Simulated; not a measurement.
# Hg2F2S2Cu, r2SCAN with spin-orbit coupling: a self-consistent calculation at fixed positions

Program: an electronic-structure code (development build), plane waves with its own PAW datasets. The cell is a crystal's, with a point defect. It was generated, and needn't be a real material.

## Input

Lengths are in Å, energies in eV and positions fractional. Keys for the starting density, mixing and convergence are left out.

```yaml
crystal:
  lattice:
    - [4.120259, -0.000304, 0.000734]
    - [-0.000304, 4.124249, -0.000859]
    - [0.001217, -0.001426, 6.844953]
  atoms:
    - { symbol: Hg, position: [0.927072, 0.452327, 0.224739] }
    - { symbol: Hg, position: [0.44265, 0.981864, 0.836827] }
    - { symbol: F, position: [0.043953, 0.521597, 0.65158] }
    - { symbol: F, position: [0.46464, 0.987297, 0.351409] }
    - { symbol: S, position: [0.055005, 0.00053, 0.988263] }
    - { symbol: S, position: [0.481901, 0.466926, 0.989396] }
    - { symbol: Cu, position: [0.971022, 0.0163, 0.479919] }
kpoints:
  mp_grid: { grid: [5, 5, 3], shift: [0.5, 0.0, 0.0] }
magnetization:
  noncollinear: true
  spin_orbit: true
scf:
  occupations: { method: fermi_dirac }
hamiltonian:
  pseudopotentials: { kind: paw_fr }
  xc: r2scan
basis:
  ecutwfc: 500
```

## Result

- Free energy: -37657.5636 eV per cell, -5379.6519 eV per atom (its zero depends on the PAW datasets)
- Energy extrapolated to zero smearing: -37657.5248 eV per cell
- Valence electrons: 85
- k-points at the start of the run: 38
- Spin: spinor wavefunctions, with every site's spin moment under 0.01 μB

Electrons near each atom are the smooth valence density's integral over a sphere (radii in Å: Hg 1.40, F 0.96, S 1.32, Cu 1.40). The spheres may overlap, only waves up to 11 Å⁻¹ are summed, and the values aren't ionic charges.

| Atom | Electrons |
|---|---|
| Hg 1 | 18.62 |
| Hg 2 | 19.33 |
| F 3 | 6.63 |
| F 4 | 6.64 |
| S 5 | 6.21 |
| S 6 | 5.57 |
| Cu 7 | 18.06 |

Long-wave Fourier components of the smooth valence density, as its integral over the cell times exp(-iG·r), in electrons:

| h k l | d, Å | Re | Im |
|---|---|---|---|
| 0 0 1 | 6.845 | -3.32 | -3.91 |
| 0 1 0 | 4.124 | 16.6 | -3.93 |
| 1 0 0 | 4.120 | 15.2 | -0.48 |
| 0 1 -1 | 3.533 | -4.28 | -13.2 |
| 0 1 1 | 3.532 | -16.0 | 13.9 |
| 1 0 1 | 3.531 | -8.81 | -20.2 |
| 1 0 -1 | 3.530 | -30.9 | 12.0 |
| 0 0 2 | 3.422 | -1.95 | 12.7 |
| 1 -1 0 | 2.915 | -15.9 | -1.95 |
| 1 1 0 | 2.915 | -10.7 | -12.3 |
| 1 -1 1 | 2.683 | -10.5 | -6.21 |
| 1 1 -1 | 2.682 | -4.48 | -3.55 |
| 1 1 1 | 2.682 | -16.5 | -7.12 |
| 1 -1 -1 | 2.682 | -10.6 | -6.77 |

This state isn't known to be the ground state.
